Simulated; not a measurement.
# O8K4As4, PBEsol: a self-consistent calculation at fixed positions

Program: an electronic-structure code (development build), plane waves with its own PAW datasets. The cell is strained, with displaced atoms. It was generated, and needn't be a real material.

## Input

Lengths are in Å, energies in eV and positions fractional. Keys for the starting density, mixing and convergence are left out.

```yaml
crystal:
  lattice:
    - [6.96299, -0.073992, 0.017284]
    - [-0.077397, 7.338075, 0.125871]
    - [0.013032, 0.09073, 5.266292]
  atoms:
    - { symbol: O, position: [0.279535, 0.054164, 0.248159] }
    - { symbol: O, position: [0.725213, 0.940693, 0.749846] }
    - { symbol: O, position: [0.283111, 0.442397, 0.755954] }
    - { symbol: O, position: [0.721089, 0.560746, 0.248169] }
    - { symbol: K, position: [0.362216, 0.401767, 0.254995] }
    - { symbol: K, position: [0.630382, 0.598046, 0.747682] }
    - { symbol: K, position: [0.366456, 0.098195, 0.743481] }
    - { symbol: K, position: [0.633986, 0.909244, 0.243418] }
    - { symbol: O, position: [0.259176, 0.748122, 0.999867] }
    - { symbol: O, position: [0.7359, 0.247645, 0.498504] }
    - { symbol: O, position: [0.741435, 0.253819, 0.004663] }
    - { symbol: O, position: [0.264783, 0.751792, 0.503215] }
    - { symbol: As, position: [0.144774, 0.87717, 0.244988] }
    - { symbol: As, position: [0.858039, 0.121994, 0.745725] }
    - { symbol: As, position: [0.143152, 0.630867, 0.753449] }
    - { symbol: As, position: [0.854486, 0.374271, 0.246563] }
kpoints:
  mp_grid: { grid: [3, 3, 4], shift: [0.0, 0.5, 0.0] }
magnetization:
  spin_polarized: false
scf:
  occupations: { method: fermi_dirac, width: 0.0289 }
  lower_state_search: "off"
hamiltonian:
  pseudopotentials: { kind: paw }
  xc: pbesol
basis:
  ecutwfc: 420
```

## Result

- Free energy: -29806.7051 eV per cell, -1862.9191 eV per atom (its zero depends on the PAW datasets)
- Energy extrapolated to zero smearing: -29806.7051 eV per cell
- Valence electrons: 144
- k-points at the start of the run: 19
- Spin: not polarised

Electrons near each atom are the smooth valence density's integral over a sphere (radii in Å: O 0.95, K 1.40, As 1.40). The spheres may overlap, only waves up to 11 Å⁻¹ are summed, and the values aren't ionic charges.

| Atom | Electrons |
|---|---|
| O 1 | 5.88 |
| O 2 | 5.85 |
| O 3 | 5.74 |
| O 4 | 5.77 |
| K 5 | 7.88 |
| K 6 | 7.89 |
| K 7 | 7.88 |
| K 8 | 7.88 |
| O 9 | 5.81 |
| O 10 | 5.81 |
| O 11 | 5.78 |
| O 12 | 5.80 |
| As 13 | 15.80 |
| As 14 | 15.65 |
| As 15 | 15.59 |
| As 16 | 15.73 |

Long-wave Fourier components of the smooth valence density, as the integral over the cell of the density times exp(-iG·r), in electrons:

| h k l | d, Å | Re | Im |
|---|---|---|---|
| 0 1 0 | 7.334 | 0.83 | 0.32 |
| 1 0 0 | 6.962 | 6.98 | -0.18 |
| 0 0 1 | 5.264 | 0.63 | -0.10 |
| 1 -1 0 | 5.104 | -29.3 | -0.37 |
| 1 1 0 | 4.996 | 30.3 | 0.14 |
| 0 1 1 | 4.348 | -1.62 | 0.81 |
| 1 0 1 | 4.210 | 1.21 | -0.17 |
| 0 1 -1 | 4.208 | 0.44 | 0.72 |
| 1 0 -1 | 4.188 | 0.49 | -0.31 |
| 1 -1 -1 | 3.701 | 27.7 | -1.19 |
| 1 1 1 | 3.674 | -28.6 | 0.50 |
| 0 2 0 | 3.667 | 3.33 | 0.03 |
| 1 -1 1 | 3.628 | -28.7 | 0.71 |
| 1 1 -1 | 3.575 | 28.5 | -0.60 |

This state isn't known to be the ground state.
